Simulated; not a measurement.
# Se2AuNa, a composed functional: a self-consistent calculation at fixed positions

Program: an electronic-structure code (development build), plane waves with its own PAW datasets. The cell is a known structure type with other elements put in, at an estimated volume. It was generated, and needn't be a real material.

## Input

Lengths are in Å, energies in eV and positions fractional. Keys for the starting density, mixing and convergence are left out.

```yaml
crystal:
  lattice:
    - [3.764184, 0.0, 0.0]
    - [-1.882092, 3.259883, 0.0]
    - [0.0, -2.173252, 7.121033]
  atoms:
    - { symbol: Se, position: [0.2322, 0.4644, 0.6966] }
    - { symbol: Se, position: [0.7678, 0.5356, 0.3034] }
    - { symbol: Au, position: [0.5, 0.0, 0.5] }
    - { symbol: Na, position: [0.0, 0.0, 0.0] }
kpoints:
  mp_grid: { grid: [3, 4, 2], shift: [0, 0, 0] }
magnetization:
  spin_polarized: false
scf:
  occupations: { method: fermi_dirac }
hamiltonian:
  pseudopotentials: { kind: paw }
  xc: { exchange: pbe, correlation: pbe, exx: { coeff: 0.188 } }
basis:
  ecutwfc: 420
```

## Result

The hybrid ran on the mesh above. Its free energy and density were then corrected to a 6×6×3 mesh, by adding the change that a PBE run showed between the two meshes.

- Free energy: -25577.0299 eV per cell, -6394.2575 eV per atom (its zero depends on the PAW datasets)
- Valence electrons: 60
- k-points at the start of the run: 14
- Spin: not polarised

Electrons near each atom are the smooth valence density's integral over a sphere (radii in Å: Se 1.40, Au 1.40, Na 1.40). The spheres may overlap, only waves up to 11 Å⁻¹ are summed, and the values aren't ionic charges.

| Atom | Electrons |
|---|---|
| Se 1 | 15.08 |
| Se 2 | 15.08 |
| Au 3 | 18.00 |
| Na 4 | 8.28 |

Long-wave Fourier components of the smooth valence density, as the integral over the cell of the density times exp(-iG·r), in electrons:

| h k l | d, Å | Re | Im |
|---|---|---|---|
| 0 0 1 | 7.121 | -18.7 | 0.00 |
| 0 0 2 | 3.561 | 1.54 | 0.00 |
| 0 1 -1 | 3.223 | -3.03 | 0.00 |
| 1 0 0 | 3.223 | -3.04 | 0.00 |
| 1 -1 0 | 3.223 | -3.03 | 0.00 |
| 0 1 0 | 3.118 | -2.94 | 0.00 |
| 1 0 -1 | 3.118 | -2.94 | 0.00 |
| 1 -1 1 | 3.118 | -2.90 | 0.00 |
| 1 0 1 | 2.783 | 35.9 | 0.00 |
| 1 -1 -1 | 2.783 | 35.9 | 0.00 |
| 0 1 -2 | 2.783 | 36.0 | 0.00 |
| 0 1 1 | 2.592 | 6.47 | 0.00 |
| 1 0 -2 | 2.592 | 6.48 | 0.00 |
| 1 -1 2 | 2.592 | 6.48 | 0.00 |

This state isn't known to be the ground state.
